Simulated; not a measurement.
# Cd2Pd2S4Cs2, r2SCAN: a self-consistent calculation at fixed positions

Program: an electronic-structure code (development build), plane waves with its own PAW datasets. The cell is a known structure type with other elements put in, then strained and with its atoms displaced. It was generated, and needn't be a real material.

## Input

Lengths are in Å, energies in eV and positions fractional. Keys for the starting density, mixing and convergence are left out.

```yaml
crystal:
  lattice:
    - [6.477675, 0.243254, -0.012212]
    - [2.97917, -6.968581, -0.09934]
    - [0.011198, -0.080092, -5.948522]
  atoms:
    - { symbol: Cd, position: [0.747815, 0.992293, 0.495334] }
    - { symbol: Cd, position: [0.251712, 0.993603, 0.505413] }
    - { symbol: Pd, position: [0.506241, 0.994523, 0.000483] }
    - { symbol: Pd, position: [0.997158, 0.997374, 0.005199] }
    - { symbol: S, position: [0.612759, 0.782825, 0.715786] }
    - { symbol: S, position: [0.896674, 0.213822, 0.708092] }
    - { symbol: S, position: [0.393998, 0.215648, 0.296064] }
    - { symbol: S, position: [0.107806, 0.787751, 0.283359] }
    - { symbol: Cs, position: [0.246581, 0.498952, 0.772892] }
    - { symbol: Cs, position: [0.753421, 0.497712, 0.233555] }
kpoints:
  mp_grid: { grid: [3, 3, 3], shift: [0.0, 0.5, 0.0] }
magnetization:
  spin_polarized: false
scf:
  occupations: { method: fermi_dirac, width: 0.1225 }
  lower_state_search: "off"
hamiltonian:
  pseudopotentials: { kind: paw }
  xc: r2scan
basis:
  ecutwfc: 500
```

## Result

- Free energy: -45510.3609 eV per cell, -4551.0361 eV per atom (its zero depends on the PAW datasets)
- Energy extrapolated to zero smearing: -45510.2299 eV per cell
- Valence electrons: 118
- k-points at the start of the run: 14
- Spin: not polarised

Electrons near each atom are the smooth valence density's integral over a sphere (radii in Å: Cd 1.40, Pd 1.40, S 1.32, Cs 1.40). The spheres may overlap, only waves up to 11 Å⁻¹ are summed, and the values aren't ionic charges.

| Atom | Electrons |
|---|---|
| Cd 1 | 18.79 |
| Cd 2 | 18.78 |
| Pd 3 | 17.23 |
| Pd 4 | 17.36 |
| S 5 | 5.43 |
| S 6 | 5.38 |
| S 7 | 5.37 |
| S 8 | 5.47 |
| Cs 9 | 6.68 |
| Cs 10 | 6.68 |

Long-wave Fourier components of the smooth valence density, as its integral over the cell times exp(-iG·r), in electrons:

| h k l | d, Å | Re | Im |
|---|---|---|---|
| 0 1 0 | 7.074 | 60.1 | 2.29 |
| 1 0 0 | 6.052 | 0.00 | 0.98 |
| 0 0 1 | 5.947 | -6.77 | -0.49 |
| 1 1 0 | 5.721 | -0.84 | 0.57 |
| 0 1 1 | 4.613 | -5.72 | -0.68 |
| 0 1 -1 | 4.493 | -5.59 | 0.31 |
| 1 0 -1 | 4.256 | -0.51 | 1.00 |
| 1 0 1 | 4.228 | 1.45 | 0.33 |
| 1 1 1 | 4.155 | 1.66 | -0.01 |
| 1 1 -1 | 4.091 | -0.55 | 1.45 |
| 1 -1 0 | 3.952 | -0.15 | 0.99 |
| 1 2 0 | 3.682 | -0.40 | 0.27 |
| 0 2 0 | 3.537 | 51.1 | 4.11 |
| 1 -1 -1 | 3.321 | 17.1 | 1.26 |

This state isn't known to be the ground state.
